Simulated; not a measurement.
# Tl4Se4, B3LYP: a self-consistent calculation at fixed positions

Program: an electronic-structure code (development build), plane waves with its own PAW datasets. The cell is a known structure type with other elements put in, at an estimated volume. It was generated, and needn't be a real material.

## Input

Lengths are in Å, energies in eV and positions fractional. Keys for the starting density, mixing and convergence are left out.

```yaml
crystal:
  lattice:
    - [-4.00139, 4.00139, 3.494663]
    - [4.00139, -4.00139, 3.494663]
    - [4.00139, 4.00139, -3.494663]
  atoms:
    - { symbol: Tl, position: [0.75, 0.25, 0.5] }
    - { symbol: Tl, position: [0.25, 0.75, 0.5] }
    - { symbol: Tl, position: [0.25, 0.25, 0.0] }
    - { symbol: Tl, position: [0.75, 0.75, 0.0] }
    - { symbol: Se, position: [0.679, 0.179, 0.858] }
    - { symbol: Se, position: [0.179, 0.321, 0.5] }
    - { symbol: Se, position: [0.321, 0.821, 0.142] }
    - { symbol: Se, position: [0.821, 0.679, 0.5] }
kpoints:
  mp_grid: { grid: [2, 2, 2], shift: [0, 0, 0] }
magnetization:
  spin_polarized: false
scf:
  occupations: { method: methfessel_paxton, width: 0.1279 }
hamiltonian:
  pseudopotentials: { kind: paw }
  xc: b3lyp
basis:
  ecutwfc: 420
```

## Result

The hybrid ran on the mesh above. Its free energy and density were then corrected to a 4×4×3 mesh, by adding the change that a BLYP run showed between the two meshes.

- Free energy: -67756.1366 eV per cell, -8469.5171 eV per atom (its zero depends on the PAW datasets)
- Valence electrons: 116
- k-points at the start of the run: 4
- Spin: not polarised

Electrons near each atom are the smooth valence density's integral over a sphere (radii in Å: Tl 1.40, Se 1.40). The spheres may overlap, only waves up to 11 Å⁻¹ are summed, and the values aren't ionic charges.

| Atom | Electrons |
|---|---|
| Tl 1 | 11.30 |
| Tl 2 | 11.30 |
| Tl 3 | 11.16 |
| Tl 4 | 11.16 |
| Se 5 | 14.98 |
| Se 6 | 14.98 |
| Se 7 | 14.98 |
| Se 8 | 14.98 |

Long-wave Fourier components of the smooth valence density, as its integral over the cell times exp(-iG·r), in electrons:

| h k l | d, Å | Re | Im |
|---|---|---|---|
| 0 0 1 | 5.659 | -10.5 | 0.00 |
| 1 -1 0 | 5.659 | -10.5 | 0.00 |
| 1 -1 1 | 4.001 | 3.41 | 0.00 |
| 1 -1 -1 | 4.001 | 3.41 | 0.00 |
| 1 1 -1 | 3.495 | 16.2 | 0.00 |
| 0 1 1 | 3.186 | 31.9 | 0.00 |
| 0 1 -2 | 3.186 | -31.9 | 0.00 |
| 1 0 1 | 3.186 | -31.9 | 0.00 |
| 1 0 -2 | 3.186 | 31.9 | 0.00 |
| 1 -2 0 | 3.186 | -31.9 | 0.00 |
| 1 -2 1 | 3.186 | 31.9 | 0.00 |
| 2 -1 0 | 3.186 | 31.9 | 0.00 |
| 2 -1 -1 | 3.186 | -31.9 | 0.00 |
| 0 2 -1 | 2.973 | -8.13 | 0.00 |

This state isn't known to be the ground state.
